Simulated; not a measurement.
# Pd2LaAl3, a composed functional: a self-consistent calculation at fixed positions

Program: an electronic-structure code (development build), plane waves with its own PAW datasets. The cell is disordered. It was generated, and needn't be a real material.

## Input

Lengths are in Å, energies in eV and positions fractional. Keys for the starting density, mixing and convergence are left out.

```yaml
crystal:
  lattice:
    - [4.868105, 0.085239, -0.400605]
    - [0.381881, 4.879132, -0.336465]
    - [-0.653355, 0.778379, 5.166875]
  atoms:
    - { symbol: Pd, position: [0.393258, 0.352664, 0.791069] }
    - { symbol: Pd, position: [0.108068, 0.109404, 0.320327] }
    - { symbol: La, position: [0.802002, 0.626629, 0.498587] }
    - { symbol: Al, position: [0.575865, 0.844469, 0.942301] }
    - { symbol: Al, position: [0.232809, 0.591812, 0.165843] }
    - { symbol: Al, position: [0.970317, 0.085256, 0.823278] }
kpoints:
  mp_grid: { grid: [4, 4, 4], shift: [0.5, 0.0, 0.0] }
magnetization:
  spin_polarized: false
scf:
  occupations: { method: fermi_dirac }
  lower_state_search: "off"
hamiltonian:
  pseudopotentials: { kind: paw }
  xc: { exchange: slater, correlation: none }
basis:
  ecutwfc: 420
```

## Result

- Free energy: -20837.1352 eV per cell, -3472.8559 eV per atom (its zero depends on the PAW datasets)
- Energy extrapolated to zero smearing: -20837.0841 eV per cell
- Valence electrons: 56
- k-points at the start of the run: 32
- Spin: not polarised

Electrons near each atom are the smooth valence density's integral over a sphere (radii in Å: Pd 1.40, La 1.40, Al 1.40). The spheres may overlap, only waves up to 11 Å⁻¹ are summed, and the values aren't ionic charges.

| Atom | Electrons |
|---|---|
| Pd 1 | 17.30 |
| Pd 2 | 17.22 |
| La 3 | 8.33 |
| Al 4 | 2.15 |
| Al 5 | 2.15 |
| Al 6 | 2.19 |

Long-wave Fourier components of the smooth valence density, as the integral over the cell of the density times exp(-iG·r), in electrons:

| h k l | d, Å | Re | Im |
|---|---|---|---|
| 0 0 1 | 5.136 | -6.88 | 1.54 |
| 0 1 0 | 4.860 | -1.47 | -15.2 |
| 1 0 0 | 4.752 | 2.50 | -12.6 |
| 1 0 -1 | 3.923 | -8.77 | 15.7 |
| 0 1 1 | 3.705 | 1.04 | -17.6 |
| 1 1 0 | 3.616 | -1.88 | -1.89 |
| 0 1 -1 | 3.377 | -5.43 | 12.9 |
| 1 -1 0 | 3.214 | 26.0 | -5.32 |
| 1 0 1 | 3.171 | -8.39 | -20.1 |
| 1 1 -1 | 3.092 | 23.9 | 12.1 |
| 1 -1 -1 | 3.014 | -6.63 | 2.57 |
| 1 1 1 | 2.838 | -18.0 | 6.63 |
| 0 0 2 | 2.568 | -12.3 | 12.8 |
| 1 -1 1 | 2.505 | -0.54 | 2.48 |

This state isn't known to be the ground state.
